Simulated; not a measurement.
# Ti2O4, r2SCAN with spin-orbit coupling: a self-consistent calculation at fixed positions

Program: an electronic-structure code (development build), plane waves with its own PAW datasets. The cell is a known structure type with other elements put in, at an estimated volume. It was generated, and needn't be a real material.

## Input

Lengths are in Å, energies in eV and positions fractional. Keys for the starting density, mixing and convergence are left out.

```yaml
crystal:
  lattice:
    - [4.492693, 0.0, 0.0]
    - [0.0, 4.492693, 0.0]
    - [0.0, 0.0, 3.107148]
  atoms:
    - { symbol: Ti, position: [0.0, 0.0, 0.0], spin: 1, spin_axis: [0.0, 0.0, 1.0] }
    - { symbol: Ti, position: [0.5, 0.5, 0.5], spin: 1, spin_axis: [0.0, 0.0, 1.0] }
    - { symbol: O, position: [0.3058, 0.3058, 0.0] }
    - { symbol: O, position: [0.1942, 0.8058, 0.5] }
    - { symbol: O, position: [0.6942, 0.6942, 0.0] }
    - { symbol: O, position: [0.8058, 0.1942, 0.5] }
kpoints:
  mp_grid: { grid: [4, 4, 6], shift: [0.0, 0.0, 0.5] }
magnetization:
  noncollinear: true
  spin_orbit: true
scf:
  occupations: { method: fermi_dirac }
hamiltonian:
  pseudopotentials: { kind: paw_fr }
  xc: r2scan
basis:
  ecutwfc: 500
```

## Result

- Free energy: -7290.7186 eV per cell, -1215.1198 eV per atom (its zero depends on the PAW datasets)
- Energy extrapolated to zero smearing: -7290.7186 eV per cell
- Valence electrons: 48
- k-points at the start of the run: 18
- Spin: spinor wavefunctions, with every site's spin moment under 0.01 μB

Electrons near each atom are the smooth valence density's integral over a sphere (radii in Å: Ti 1.40, O 0.95). The spheres may overlap, only waves up to 11 Å⁻¹ are summed, and the values aren't ionic charges.

| Atom | Electrons |
|---|---|
| Ti 1 | 11.75 |
| Ti 2 | 11.75 |
| O 3 | 5.79 |
| O 4 | 5.79 |
| O 5 | 5.79 |
| O 6 | 5.79 |

Long-wave Fourier components of the smooth valence density, as its integral over the cell times exp(-iG·r), in electrons:

| h k l | d, Å | Re | Im |
|---|---|---|---|
| 1 1 0 | 3.177 | 16.9 | 0.00 |
| 1 -1 0 | 3.177 | 16.9 | 0.00 |
| 0 1 1 | 2.555 | 6.86 | 0.00 |
| 0 1 -1 | 2.555 | 6.86 | 0.00 |
| 1 0 1 | 2.555 | 6.86 | 0.00 |
| 1 0 -1 | 2.555 | 6.86 | 0.00 |
| 0 2 0 | 2.246 | 0.20 | 0.00 |
| 2 0 0 | 2.246 | 0.20 | 0.00 |
| 1 1 1 | 2.221 | -12.4 | 0.00 |
| 1 1 -1 | 2.221 | -12.4 | 0.00 |
| 1 -1 1 | 2.221 | 12.4 | 0.00 |
| 1 -1 -1 | 2.221 | 12.4 | 0.00 |
| 1 2 0 | 2.009 | 7.43 | 0.00 |
| 1 -2 0 | 2.009 | -7.43 | 0.00 |

This state isn't known to be the ground state.
